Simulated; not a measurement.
# NTh, r2SCAN: a self-consistent calculation at fixed positions

Program: an electronic-structure code (development build), plane waves with its own PAW datasets. The cell is a known structure type with other elements put in, then strained and with its atoms displaced. It was generated, and needn't be a real material.

## Input

Lengths are in Å, energies in eV and positions fractional. Keys for the starting density, mixing and convergence are left out.

```yaml
crystal:
  lattice:
    - [-0.030173, 2.366983, 2.425601]
    - [2.518989, -0.091661, 2.487089]
    - [2.594799, 2.50428, -0.167471]
  atoms:
    - { symbol: "N", position: [0.54304, 0.425685, 0.538736] }
    - { symbol: Th, position: [0.979789, 0.991593, 0.010668] }
kpoints:
  mp_grid: { grid: [6, 6, 6], shift: [0.0, 0.0, 0.0] }
magnetization:
  spin_polarized: false
scf:
  occupations: { method: fermi_dirac }
  lower_state_search: "off"
hamiltonian:
  pseudopotentials: { kind: paw }
  xc: r2scan
basis:
  ecutwfc: 500
```

## Result

- Free energy: -13632.4229 eV per cell, -6816.2114 eV per atom (its zero depends on the PAW datasets)
- Energy extrapolated to zero smearing: -13632.4113 eV per cell
- Valence electrons: 17
- k-points at the start of the run: 112
- Spin: not polarised

Electrons near each atom are the smooth valence density's integral over a sphere (radii in Å: N 1.02, Th 1.40). The spheres may overlap, only waves up to 11 Å⁻¹ are summed, and the values aren't ionic charges.

| Atom | Electrons |
|---|---|
| N 1 | 4.99 |
| Th 2 | 8.80 |

Long-wave Fourier components of the smooth valence density, as its integral over the cell times exp(-iG·r), in electrons:

| h k l | d, Å | Re | Im |
|---|---|---|---|
| 0 0 1 | 3.068 | 0.56 | 0.60 |
| 0 1 0 | 2.951 | 0.64 | -1.37 |
| 1 0 0 | 2.850 | 0.19 | 1.34 |
| 1 1 1 | 2.808 | 0.01 | 0.53 |
| 0 1 1 | 2.570 | 5.67 | 0.65 |
| 1 1 0 | 2.531 | 5.46 | 1.04 |
| 1 0 1 | 2.474 | 4.90 | -1.31 |
| 0 1 -1 | 1.855 | 1.96 | 1.26 |
| 1 0 -1 | 1.841 | 2.34 | 0.06 |
| 1 1 2 | 1.796 | 2.03 | -0.47 |
| 1 -1 0 | 1.769 | 1.55 | -1.07 |
| 1 2 1 | 1.768 | 1.84 | 0.73 |
| 2 1 1 | 1.694 | 1.53 | -0.42 |
| 1 1 -1 | 1.585 | -1.08 | -0.51 |

This state isn't known to be the ground state.
